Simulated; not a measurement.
# PtGa2Li, r2SCAN: a self-consistent calculation at fixed positions

Program: an electronic-structure code (development build), plane waves with its own PAW datasets. The cell is a known structure type with other elements put in, then strained and with its atoms displaced. It was generated, and needn't be a real material.

## Input

Lengths are in Å, energies in eV and positions fractional. Keys for the starting density, mixing and convergence are left out.

```yaml
crystal:
  lattice:
    - [-0.015225, 3.070399, 3.036204]
    - [2.947387, -0.005371, 3.026349]
    - [2.989256, 3.102413, -0.04724]
  atoms:
    - { symbol: Pt, position: [0.514003, 0.514834, 0.503557] }
    - { symbol: Ga, position: [0.24894, 0.192336, 0.313288] }
    - { symbol: Ga, position: [0.699289, 0.761213, 0.774987] }
    - { symbol: Li, position: [0.010756, 0.866832, 0.088333] }
kpoints:
  mp_grid: { grid: [5, 5, 5], shift: [0.5, 0.0, 0.0] }
magnetization:
  spin_polarized: false
scf:
  occupations: { method: fermi_dirac }
  lower_state_search: "off"
hamiltonian:
  pseudopotentials: { kind: paw }
  xc: r2scan
basis:
  ecutwfc: 500
```

## Result

- Free energy: -20324.5482 eV per cell, -5081.1370 eV per atom (its zero depends on the PAW datasets)
- Energy extrapolated to zero smearing: -20324.5357 eV per cell
- Valence electrons: 47
- k-points at the start of the run: 63
- Spin: not polarised

Electrons near each atom are the smooth valence density's integral over a sphere (radii in Å: Pt 1.40, Ga 1.40, Li 1.40). The spheres may overlap, only waves up to 11 Å⁻¹ are summed, and the values aren't ionic charges.

| Atom | Electrons |
|---|---|
| Pt 1 | 17.29 |
| Ga 2 | 12.31 |
| Ga 3 | 12.26 |
| Li 4 | 3.22 |

Long-wave Fourier components of the smooth valence density, as its integral over the cell times exp(-iG·r), in electrons:

| h k l | d, Å | Re | Im |
|---|---|---|---|
| 0 0 1 | 3.556 | -13.1 | -0.20 |
| 1 0 0 | 3.507 | -13.3 | 0.46 |
| 0 1 0 | 3.490 | -6.82 | 3.34 |
| 1 1 1 | 3.483 | -8.93 | 3.01 |
| 1 0 1 | 3.089 | -4.99 | -0.34 |
| 1 1 0 | 3.054 | -5.24 | -6.24 |
| 0 1 1 | 2.975 | -5.35 | 1.65 |
| 0 1 -1 | 2.185 | 20.3 | 6.71 |
| 2 1 1 | 2.159 | 22.4 | 0.93 |
| 1 1 2 | 2.152 | 22.4 | -5.63 |
| 1 0 -1 | 2.152 | 21.7 | 6.50 |
| 1 -1 0 | 2.134 | 21.5 | -0.90 |
| 1 2 1 | 2.111 | 21.3 | 1.79 |
| 1 0 2 | 1.868 | -0.24 | -2.52 |

This state isn't known to be the ground state.
